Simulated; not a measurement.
# Li6Tb2Hg4, PBE: a self-consistent calculation at fixed positions

Program: an electronic-structure code (development build), plane waves with its own PAW datasets. The cell is a known structure type with other elements put in, at an estimated volume. It was generated, and needn't be a real material.

## Input

Lengths are in Å, energies in eV and positions fractional. Keys for the starting density, mixing and convergence are left out.

```yaml
crystal:
  lattice:
    - [4.5227099, 0.0, 0.0]
    - [-4.52270889, 7.83356979, 0.0]
    - [0.0, 0.0, 7.16021411]
  atoms:
    - { symbol: Li, position: [0.3333, 0.33335, 0.647] }
    - { symbol: Li, position: [0.3333, 0.83335, 0.647] }
    - { symbol: Li, position: [0.6667, 0.16665, 0.353] }
    - { symbol: Li, position: [0.6667, 0.66665, 0.353] }
    - { symbol: Li, position: [0.0, 0.0, 0.5] }
    - { symbol: Li, position: [0.0, 0.5, 0.5] }
    - { symbol: Tb, position: [0.0, 0.0, 0.0], spin: 6.0 }
    - { symbol: Tb, position: [0.0, 0.5, 0.0], spin: -6.0 }
    - { symbol: Hg, position: [0.3333, 0.33335, 0.24492] }
    - { symbol: Hg, position: [0.3333, 0.83335, 0.24492] }
    - { symbol: Hg, position: [0.6667, 0.16665, 0.75508] }
    - { symbol: Hg, position: [0.6667, 0.66665, 0.75508] }
kpoints:
  mp_grid: { grid: [5, 3, 3], shift: [0.0, 0.0, 0.0] }
magnetization:
  spin_polarized: true
scf:
  occupations: { method: gaussian, width: 0.0183 }
hamiltonian:
  pseudopotentials: { kind: paw }
  xc: pbe
basis:
  ecutwfc: 420
```

## Result

- Free energy: -76373.0411 eV per cell, -6364.4201 eV per atom (its zero depends on the PAW datasets)
- Energy extrapolated to zero smearing: -76373.0394 eV per cell
- Valence electrons: 136
- k-points at the start of the run: 23
- Spin: collinear
- Total spin moment of the cell: about 0.2 μB

Electrons near each atom are the smooth valence density's integral over a sphere (radii in Å: Li 1.40, Tb 1.40, Hg 1.40). The spheres may overlap, only waves up to 11 Å⁻¹ are summed, and the values aren't ionic charges. The spin moments are the program's own, from other spheres that don't overlap.

| Atom | Electrons | Spin moment, μB |
|---|---|---|
| Li 1 | 2.75 | 0.01 |
| Li 2 | 2.75 | -0.01 |
| Li 3 | 2.75 | -0.01 |
| Li 4 | 2.75 | 0.01 |
| Li 5 | 2.59 | 0.01 |
| Li 6 | 2.59 | 0.00 |
| Tb 7 | 16.66 | 5.83 |
| Tb 8 | 16.66 | -5.80 |
| Hg 9 | 18.66 | 0.00 |
| Hg 10 | 18.66 | 0.01 |
| Hg 11 | 18.66 | 0.01 |
| Hg 12 | 18.66 | 0.00 |

Long-wave Fourier components of the smooth valence density, as its integral over the cell times exp(-iG·r), in electrons:

| h k l | d, Å | Re | Im |
|---|---|---|---|
| 0 0 1 | 7.160 | 24.6 | 0.00 |
| 0 2 0 | 3.917 | -2.64 | 0.00 |
| 1 0 0 | 3.917 | -2.65 | 0.00 |
| 1 -2 0 | 3.917 | -2.69 | 0.00 |
| 0 0 2 | 3.580 | -29.0 | 0.00 |
| 0 2 1 | 3.436 | 65.1 | 0.00 |
| 0 2 -1 | 3.436 | -19.5 | 0.00 |
| 1 0 1 | 3.436 | -19.6 | 0.00 |
| 1 0 -1 | 3.436 | 65.1 | 0.00 |
| 1 -2 1 | 3.436 | 65.1 | 0.00 |
| 1 -2 -1 | 3.436 | -19.5 | 0.00 |
| 0 2 2 | 2.643 | 55.3 | 0.00 |
| 0 2 -2 | 2.643 | 39.0 | 0.00 |
| 1 0 2 | 2.643 | 39.0 | 0.00 |

This state isn't known to be the ground state. An open f shell has many self-consistent states, and a run often ends in a higher one.
